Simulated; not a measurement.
# Cu2Ga2S4, PBE: a self-consistent calculation at fixed positions

Program: an electronic-structure code (development build), plane waves with its own PAW datasets. The cell matches entry 9009886 of the Crystallography Open Database, at 1.003 times its volume per atom.

## Input

Lengths are in Å, energies in eV and positions fractional. Keys for the starting density, mixing and convergence are left out.

```yaml
crystal:
  lattice:
    - [-2.67665954, 2.67665954, 5.24293704]
    - [2.67665954, -2.67665954, 5.24293704]
    - [2.67665954, 2.67665954, -5.24293704]
  atoms:
    - { symbol: Cu, position: [0.0, 0.0, 0.0], spin: 1, spin_axis: [0.71105, 0.5062, -0.48802] }
    - { symbol: Cu, position: [0.75, 0.25, 0.5], spin: 1, spin_axis: [0.8476, 0.21443, 0.48537] }
    - { symbol: Ga, position: [0.5, 0.5, 0.0] }
    - { symbol: Ga, position: [0.25, 0.75, 0.5] }
    - { symbol: S, position: [0.375, 0.37885, 0.50385] }
    - { symbol: S, position: [0.62115, 0.125, 0.99615] }
    - { symbol: S, position: [0.875, 0.87115, 0.49615] }
    - { symbol: S, position: [0.12885, 0.625, 0.00385] }
kpoints:
  mp_grid: { grid: [4, 4, 5], shift: [0.5, 0.5, 0.5] }
magnetization:
  noncollinear: true
  spin_orbit: false
scf:
  occupations: { method: fermi_dirac }
hamiltonian:
  pseudopotentials: { kind: paw }
  xc: pbe
basis:
  ecutwfc: 420
```

## Result

- Free energy: -24429.2737 eV per cell, -3053.6592 eV per atom (its zero depends on the PAW datasets)
- Energy extrapolated to zero smearing: -24429.2736 eV per cell
- Valence electrons: 88
- k-points at the start of the run: 26
- Spin: spinor wavefunctions, with every site's spin moment under 0.01 μB

Electrons near each atom are the smooth valence density's integral over a sphere (radii in Å: Cu 1.40, Ga 1.40, S 1.32). The spheres may overlap, only waves up to 11 Å⁻¹ are summed, and the values aren't ionic charges.

| Atom | Electrons |
|---|---|
| Cu 1 | 18.79 |
| Cu 2 | 18.79 |
| Ga 3 | 12.38 |
| Ga 4 | 12.38 |
| S 5 | 5.47 |
| S 6 | 5.47 |
| S 7 | 5.47 |
| S 8 | 5.47 |

Long-wave Fourier components of the smooth valence density, as its integral over the cell times exp(-iG·r), in electrons:

| h k l | d, Å | Re | Im |
|---|---|---|---|
| 0 1 0 | 4.768 | 5.88 | -5.88 |
| 0 1 -1 | 4.768 | 5.88 | 5.88 |
| 1 0 0 | 4.768 | 5.88 | 5.88 |
| 1 0 -1 | 4.768 | 5.88 | -5.88 |
| 0 2 -1 | 3.069 | 47.7 | -10.9 |
| 1 1 0 | 3.069 | 47.7 | 10.9 |
| 1 1 -2 | 3.069 | 47.7 | 10.9 |
| 2 0 -1 | 3.069 | 47.7 | -10.9 |
| 1 2 -2 | 2.927 | 5.66 | -5.66 |
| 1 2 -1 | 2.927 | 5.66 | 5.66 |
| 2 1 -2 | 2.927 | 5.66 | 5.66 |
| 2 1 -1 | 2.927 | 5.66 | -5.66 |
| 1 -1 1 | 2.677 | 36.2 | 0.00 |
| 1 -1 -1 | 2.677 | 36.2 | 0.00 |

This state isn't known to be the ground state.
